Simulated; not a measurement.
# CsCrP2S7, LDA: a self-consistent calculation at fixed positions

Program: an electronic-structure code (development build), plane waves with its own PAW datasets. The cell matches entry 2228057 of the Crystallography Open Database, at 1.046 times its volume per atom.

## Input

Lengths are in Å, energies in eV and positions fractional. Keys for the starting density, mixing and convergence are left out.

```yaml
crystal:
  lattice:
    - [4.358523, 4.845505, 0.0]
    - [4.358523, -4.845505, 0.0]
    - [0.903013, 0.0, -6.793118]
  atoms:
    - { symbol: Cs, position: [0.89716, 0.10284, 0.0] }
    - { symbol: Cr, position: [0.48837, 0.51163, 0.5] }
    - { symbol: P, position: [0.94007, 0.66113, 0.5753] }
    - { symbol: P, position: [0.33887, 0.05993, 0.4247] }
    - { symbol: S, position: [0.67587, 0.64289, 0.7663] }
    - { symbol: S, position: [0.35711, 0.32413, 0.2337] }
    - { symbol: S, position: [0.84387, 0.52393, 0.3352] }
    - { symbol: S, position: [0.47607, 0.15613, 0.6648] }
    - { symbol: S, position: [0.17438, 0.54942, 0.7166] }
    - { symbol: S, position: [0.45058, 0.82562, 0.2834] }
    - { symbol: S, position: [0.0073, 0.9927, 0.5] }
kpoints:
  mp_grid: { grid: [3, 3, 3], shift: [0.0, 0.0, 0.0] }
magnetization:
  spin_polarized: false
scf:
  occupations: { method: fermi_dirac }
  lower_state_search: "off"
hamiltonian:
  pseudopotentials: { kind: paw }
  xc: lda
basis:
  ecutwfc: 420
```

## Result

- Free energy: -16371.2691 eV per cell, -1488.2972 eV per atom (its zero depends on the PAW datasets)
- Energy extrapolated to zero smearing: -16371.1081 eV per cell
- Valence electrons: 75
- k-points at the start of the run: 10
- Spin: not polarised

Electrons near each atom are the smooth valence density's integral over a sphere (radii in Å: Cs 1.40, Cr 1.40, P 1.39, S 1.32). The spheres may overlap, only waves up to 11 Å⁻¹ are summed, and the values aren't ionic charges.

| Atom | Electrons |
|---|---|
| Cs 1 | 6.67 |
| Cr 2 | 13.30 |
| P 3 | 5.42 |
| P 4 | 5.42 |
| S 5 | 5.37 |
| S 6 | 5.37 |
| S 7 | 5.36 |
| S 8 | 5.36 |
| S 9 | 5.39 |
| S 10 | 5.39 |
| S 11 | 5.41 |

Long-wave Fourier components of the smooth valence density, as its integral over the cell times exp(-iG·r), in electrons:

| h k l | d, Å | Re | Im |
|---|---|---|---|
| 0 0 1 | 6.793 | -24.2 | 0.00 |
| 0 1 0 | 6.449 | -10.6 | 0.92 |
| 1 0 0 | 6.449 | -10.6 | -0.92 |
| 0 1 1 | 4.925 | 8.85 | -8.59 |
| 1 0 1 | 4.925 | 8.85 | 8.59 |
| 1 -1 0 | 4.846 | 14.8 | -3.07 |
| 0 1 -1 | 4.463 | 14.0 | -2.10 |
| 1 0 -1 | 4.463 | 14.0 | 2.10 |
| 1 1 0 | 4.321 | 5.42 | 0.00 |
| 1 -1 1 | 3.945 | -8.87 | 9.78 |
| 1 -1 -1 | 3.945 | -8.87 | 9.78 |
| 1 1 1 | 3.885 | -10.2 | 0.00 |
| 1 1 -1 | 3.446 | 1.09 | 0.00 |
| 0 0 2 | 3.397 | 4.36 | 0.00 |

This state isn't known to be the ground state.
